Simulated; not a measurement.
# NbC, PBE with spin-orbit coupling: a self-consistent calculation at fixed positions

Program: an electronic-structure code (development build), plane waves with its own PAW datasets. The cell matches entry 1011323 of the Crystallography Open Database, at 1.047 times its volume per atom.

## Input

Lengths are in Å, energies in eV and positions fractional. Keys for the starting density, mixing and convergence are left out.

```yaml
crystal:
  lattice:
    - [0.0, 2.233623, 2.233623]
    - [2.233623, 0.0, 2.233623]
    - [2.233623, 2.233623, 0.0]
  atoms:
    - { symbol: Nb, position: [0.0, 0.0, 0.0], spin: 1, spin_axis: [0.70711, 0.70711, 0.0] }
    - { symbol: C, position: [0.5, 0.5, 0.5] }
kpoints:
  mp_grid: { grid: [7, 7, 7], shift: [0.0, 0.0, 0.0] }
magnetization:
  noncollinear: true
  spin_orbit: true
scf:
  occupations: { method: fermi_dirac }
hamiltonian:
  pseudopotentials: { kind: paw_fr }
  xc: pbe
basis:
  ecutwfc: 420
```

## Result

- Free energy: -4805.3230 eV per cell, -2402.6615 eV per atom (its zero depends on the PAW datasets)
- Energy extrapolated to zero smearing: -4805.3114 eV per cell
- Valence electrons: 17
- k-points at the start of the run: 64
- Spin: spinor wavefunctions, with every site's spin moment under 0.01 μB

Electrons near each atom are the smooth valence density's integral over a sphere (radii in Å: Nb 1.40, C 1.06). The spheres may overlap, only waves up to 11 Å⁻¹ are summed, and the values aren't ionic charges.

| Atom | Electrons |
|---|---|
| Nb 1 | 11.70 |
| C 2 | 4.00 |

Long-wave Fourier components of the smooth valence density, as its integral over the cell times exp(-iG·r), in electrons:

| h k l | d, Å | Re | Im |
|---|---|---|---|
| 0 0 1 | 2.579 | 3.60 | 0.00 |
| 0 1 0 | 2.579 | 3.60 | 0.00 |
| 1 0 0 | 2.579 | 3.60 | 0.00 |
| 1 1 1 | 2.579 | 3.60 | 0.00 |
| 0 1 1 | 2.234 | 6.07 | 0.00 |
| 1 0 1 | 2.234 | 6.07 | 0.00 |
| 1 1 0 | 2.234 | 6.07 | 0.00 |
| 1 2 1 | 1.579 | 2.66 | 0.00 |
| 2 1 1 | 1.579 | 2.66 | 0.00 |
| 0 1 -1 | 1.579 | 2.66 | 0.00 |
| 1 0 -1 | 1.579 | 2.66 | 0.00 |
| 1 1 2 | 1.579 | 2.66 | 0.00 |
| 1 -1 0 | 1.579 | 2.66 | 0.00 |
| 1 1 -1 | 1.347 | 0.97 | 0.00 |

This state isn't known to be the ground state.
